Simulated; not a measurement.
# CNH5, PBE: a self-consistent calculation at fixed positions

Program: an electronic-structure code (development build), plane waves with its own PAW datasets. The system is an isolated atom, molecule or cluster in a periodic box.

## Input

Lengths are in Å, energies in eV and positions fractional. Keys for the starting density, mixing and convergence are left out.

```yaml
crystal:
  lattice:
    - [14.036249, 0.0, 0.0]
    - [0.0, 13.188088, 0.0]
    - [0.0, 0.0, 13.794372]
  atoms:
    - { symbol: C, position: [0.554728977, 0.500729988, 0.499859783] }
    - { symbol: "N", position: [0.449344275, 0.501621601, 0.524415275] }
    - { symbol: H, position: [0.590945774, 0.43536161, 0.512634119] }
    - { symbol: H, position: [0.583868871, 0.56463839, 0.538604197] }
    - { symbol: H, position: [0.559595083, 0.518917217, 0.416226789] }
    - { symbol: H, position: [0.447647224, 0.537407872, 0.583773211] }
    - { symbol: H, position: [0.409054226, 0.537512521, 0.473845218] }
kpoints:
  mp_grid: { grid: [1, 1, 1], shift: [0.0, 0.0, 0.0] }
magnetization:
  spin_polarized: false
scf:
  occupations: { method: gaussian, width: 0.1049 }
  lower_state_search: "off"
hamiltonian:
  pseudopotentials: { kind: paw }
  xc: pbe
basis:
  ecutwfc: 420
```

## Result

- Free energy: -714.8662 eV per cell, -102.1237 eV per atom (its zero depends on the PAW datasets)
- Energy extrapolated to zero smearing: -714.8662 eV per cell
- Valence electrons: 14
- k-points at the start of the run: 1
- Spin: not polarised

Electrons near each atom are the smooth valence density's integral over a sphere (radii in Å: C 1.06, N 1.02, H 0.66). The spheres may overlap, only waves up to 11 Å⁻¹ are summed, and the values aren't ionic charges.

| Atom | Electrons |
|---|---|
| C 1 | 4.61 |
| N 2 | 5.48 |
| H 3 | 0.98 |
| H 4 | 0.90 |
| H 5 | 0.78 |
| H 6 | 1.12 |
| H 7 | 0.97 |

Long-wave Fourier components of the smooth valence density, as its integral over the cell times exp(-iG·r), in electrons:

| h k l | d, Å | Re | Im |
|---|---|---|---|
| 1 0 0 | 14.036 | -12.7 | 0.27 |
| 0 0 1 | 13.794 | -13.4 | 0.91 |
| 0 1 0 | 13.188 | -13.4 | 0.52 |
| 1 0 1 | 9.838 | 12.4 | -1.09 |
| 1 0 -1 | 9.838 | 11.7 | 0.58 |
| 1 1 0 | 9.611 | 12.3 | -0.68 |
| 1 -1 0 | 9.611 | 12.1 | 0.26 |
| 0 1 1 | 9.533 | 12.8 | -1.33 |
| 0 1 -1 | 9.533 | 12.9 | 0.40 |
| 1 1 1 | 7.886 | -12.0 | 1.42 |
| 1 1 -1 | 7.886 | -11.4 | -0.18 |
| 1 -1 1 | 7.886 | -11.9 | 0.57 |
| 1 -1 -1 | 7.886 | -11.1 | -1.02 |
| 2 0 0 | 7.018 | 9.15 | -0.33 |

This state isn't known to be the ground state.
